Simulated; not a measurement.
# Ge2Y2Au2, a composed functional: a self-consistent calculation at fixed positions

Program: an electronic-structure code (development build), plane waves with its own PAW datasets. The cell is a known structure type with other elements put in, at an estimated volume. It was generated, and needn't be a real material.

## Input

Lengths are in Å, energies in eV and positions fractional. Keys for the starting density, mixing and convergence are left out.

```yaml
crystal:
  lattice:
    - [2.216557, 3.839189, 0.0]
    - [-2.216557, 3.839189, 0.0]
    - [0.0, 0.0, 7.050713]
  atoms:
    - { symbol: Ge, position: [0.6667, 0.6666, 0.47249] }
    - { symbol: Ge, position: [0.3334, 0.3333, 0.97249] }
    - { symbol: "Y", position: [0.0, 0.0, 0.2498] }
    - { symbol: "Y", position: [0.0, 0.0, 0.7498] }
    - { symbol: Au, position: [0.6667, 0.6666, 0.07] }
    - { symbol: Au, position: [0.3334, 0.3333, 0.57] }
kpoints:
  mp_grid: { grid: [5, 5, 3], shift: [0.0, 0.0, 0.5] }
magnetization:
  spin_polarized: false
scf:
  occupations: { method: fermi_dirac }
  lower_state_search: "off"
hamiltonian:
  pseudopotentials: { kind: paw }
  xc: { exchange: r2scan, correlation: pbe }
basis:
  ecutwfc: 500
```

## Result

- Free energy: -42651.7323 eV per cell, -7108.6220 eV per atom (its zero depends on the PAW datasets)
- Energy extrapolated to zero smearing: -42651.7158 eV per cell
- Valence electrons: 88
- k-points at the start of the run: 24
- Spin: not polarised

Electrons near each atom are the smooth valence density's integral over a sphere (radii in Å: Ge 1.40, Y 1.40, Au 1.40). The spheres may overlap, only waves up to 11 Å⁻¹ are summed, and the values aren't ionic charges.

| Atom | Electrons |
|---|---|
| Ge 1 | 13.13 |
| Ge 2 | 13.13 |
| Y 3 | 8.94 |
| Y 4 | 8.94 |
| Au 5 | 18.08 |
| Au 6 | 18.08 |

Long-wave Fourier components of the smooth valence density, as its integral over the cell times exp(-iG·r), in electrons:

| h k l | d, Å | Re | Im |
|---|---|---|---|
| 0 1 0 | 3.839 | -11.7 | -0.01 |
| 1 0 0 | 3.839 | -11.7 | 0.01 |
| 1 1 0 | 3.839 | -11.7 | 0.00 |
| 0 0 2 | 3.525 | 24.4 | -13.4 |
| 0 1 1 | 3.372 | 12.6 | 2.56 |
| 0 1 -1 | 3.372 | -12.6 | 2.55 |
| 1 0 1 | 3.372 | 12.6 | 2.55 |
| 1 0 -1 | 3.372 | -12.6 | 2.56 |
| 1 1 1 | 3.372 | -12.6 | -2.56 |
| 1 1 -1 | 3.372 | 12.6 | -2.56 |
| 0 1 2 | 2.597 | -23.5 | 4.73 |
| 0 1 -2 | 2.597 | -23.5 | -4.73 |
| 1 0 2 | 2.597 | -23.5 | 4.73 |
| 1 0 -2 | 2.597 | -23.5 | -4.73 |

This state isn't known to be the ground state.
